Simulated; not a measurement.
# As2K4Be, a composed functional: a self-consistent calculation at fixed positions

Program: an electronic-structure code (development build), plane waves with its own PAW datasets. The cell is a known structure type with other elements put in, then strained and with its atoms displaced. It was generated, and needn't be a real material.

## Input

Lengths are in Å, energies in eV and positions fractional. Keys for the starting density, mixing and convergence are left out.

```yaml
crystal:
  lattice:
    - [5.587985, 0.025556, 0.088657]
    - [-2.771861, 4.991435, 0.015372]
    - [0.118156, -3.232793, 8.643998]
  atoms:
    - { symbol: As, position: [0.05292, 0.116667, 0.232454] }
    - { symbol: As, position: [0.952383, 0.850537, 0.765804] }
    - { symbol: K, position: [0.343817, 0.735894, 0.121808] }
    - { symbol: K, position: [0.626845, 0.272574, 0.869737] }
    - { symbol: K, position: [0.179537, 0.405932, 0.62131] }
    - { symbol: K, position: [0.803074, 0.578586, 0.368655] }
    - { symbol: Be, position: [0.971318, 0.967611, 0.974521] }
kpoints:
  mp_grid: { grid: [4, 4, 2], shift: [0.0, 0.0, 0.0] }
magnetization:
  spin_polarized: false
scf:
  occupations: { method: fermi_dirac, width: 0.0505 }
  lower_state_search: "off"
hamiltonian:
  pseudopotentials: { kind: paw }
  xc: { exchange: rpbe, correlation: pbe }
basis:
  ecutwfc: 420
```

## Result

- Free energy: -15988.1186 eV per cell, -2284.0169 eV per atom (its zero depends on the PAW datasets)
- Energy extrapolated to zero smearing: -15988.1186 eV per cell
- Valence electrons: 68
- k-points at the start of the run: 20
- Spin: not polarised

Electrons near each atom are the smooth valence density's integral over a sphere (radii in Å: As 1.40, K 1.40, Be 1.31). The spheres may overlap, only waves up to 11 Å⁻¹ are summed, and the values aren't ionic charges.

| Atom | Electrons |
|---|---|
| As 1 | 14.02 |
| As 2 | 14.28 |
| K 3 | 7.85 |
| K 4 | 7.84 |
| K 5 | 7.83 |
| K 6 | 7.84 |
| Be 7 | 2.41 |

Long-wave Fourier components of the smooth valence density, as its integral over the cell times exp(-iG·r), in electrons:

| h k l | d, Å | Re | Im |
|---|---|---|---|
| 0 0 1 | 8.679 | 4.80 | 0.15 |
| 0 1 -1 | 4.892 | 14.6 | 2.72 |
| 1 0 0 | 4.845 | 22.4 | -0.67 |
| 1 -1 0 | 4.764 | 16.1 | -3.83 |
| 0 1 0 | 4.707 | 5.14 | 1.52 |
| 1 -1 1 | 4.576 | 5.28 | -1.88 |
| 1 0 -1 | 4.524 | 0.59 | -0.45 |
| 0 0 2 | 4.339 | -23.8 | 0.08 |
| 1 0 1 | 3.987 | -11.5 | -0.65 |
| 0 1 -2 | 3.922 | -16.6 | -0.38 |
| 1 -1 -1 | 3.866 | -13.4 | -0.34 |
| 0 1 1 | 3.651 | 4.34 | -0.39 |
| 1 -1 2 | 3.581 | 3.78 | 4.29 |
| 1 0 -2 | 3.500 | 1.05 | 0.62 |

This state isn't known to be the ground state.
